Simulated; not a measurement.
# SrFeO2, r2SCAN +U with spin-orbit coupling: a self-consistent calculation at fixed positions

Program: an electronic-structure code (development build), plane waves with its own PAW datasets. The cell is strained, with displaced atoms. It was generated, and needn't be a real material.

## Input

Lengths are in Å, energies in eV and positions fractional. Keys for the starting density, mixing and convergence are left out.

```yaml
crystal:
  lattice:
    - [3.836227, 0.073826, -0.052124]
    - [0.073826, 4.064578, 0.101204]
    - [-0.045381, 0.088113, 3.606561]
  atoms:
    - { symbol: Sr, position: [0.48383, 0.472019, 0.515906] }
    - { symbol: Fe, position: [0.000753, 0.045375, 0.044495], spin: 4, spin_axis: [0.62726, -0.183, -0.75701] }
    - { symbol: O, position: [0.53885, 0.036106, 0.977894] }
    - { symbol: O, position: [0.069712, 0.467506, 0.069616] }
kpoints:
  mp_grid: { grid: [5, 5, 5], shift: [0.0, 0.5, 0.5] }
magnetization:
  noncollinear: true
  spin_orbit: true
scf:
  occupations: { method: fermi_dirac }
hamiltonian:
  pseudopotentials: { kind: paw_fr }
  xc: r2scan
  hubbard:
    projectors: all-electron-ortho-atomic
    sites: [{ species: Fe, l: d, u: 3.64, j: 0.79 }]
basis:
  ecutwfc: 500
```

## Result

- Free energy: -9174.1296 eV per cell, -2293.5324 eV per atom (its zero depends on the PAW datasets)
- Energy extrapolated to zero smearing: -9174.1276 eV per cell
- Valence electrons: 38
- k-points at the start of the run: 125
- Spin: spinor wavefunctions
- Total spin moment of the cell: about (2.5, -0.7, -3.0) μB

Electrons near each atom are the smooth valence density's integral over a sphere (radii in Å: Sr 1.40, Fe 1.40, O 0.95). The spheres may overlap, only waves up to 11 Å⁻¹ are summed, and the values aren't ionic charges. The spin moments are the program's own, under a smooth weight round each atom that overlaps its neighbours', so an atom can show some of a neighbour's spin and they needn't add up to the total.

| Atom | Electrons | Spin moment (x, y, z), μB |
|---|---|---|
| Sr 1 | 8.21 | 0.01, 0.00, -0.01 |
| Fe 2 | 16.33 | 2.14, -0.62, -2.58 |
| O 3 | 5.79 | 0.34, -0.10, -0.41 |
| O 4 | 5.81 | 0.33, -0.09, -0.39 |

Eigenvalues of the Hubbard occupation matrices (spin and orbital together):

- Fe 2 3d: 0.05 0.07 0.13 0.23 0.87 0.94 0.98 1.00 1.00 1.00

Long-wave Fourier components of the smooth valence density, as the integral over the cell of the density times exp(-iG·r), in electrons:

| h k l | d, Å | Re | Im |
|---|---|---|---|
| 0 1 0 | 4.059 | 6.19 | -7.03 |
| 1 0 0 | 3.833 | 6.36 | -1.58 |
| 0 0 1 | 3.602 | 15.8 | -4.27 |
| 1 1 0 | 2.842 | 6.52 | 1.07 |
| 0 1 1 | 2.764 | 13.4 | -4.79 |
| 1 -1 0 | 2.735 | 6.78 | 5.38 |
| 1 0 -1 | 2.662 | 14.3 | 5.24 |
| 0 1 -1 | 2.630 | 14.7 | -2.96 |
| 1 0 1 | 2.590 | 12.3 | -5.63 |
| 1 1 1 | 2.247 | -1.24 | -2.17 |
| 1 -1 -1 | 2.236 | -2.07 | 6.13 |
| 1 1 -1 | 2.215 | 0.18 | 0.13 |
| 1 -1 1 | 2.124 | 1.41 | 2.98 |
| 0 2 0 | 2.029 | 15.2 | -3.97 |

This state isn't known to be the ground state.
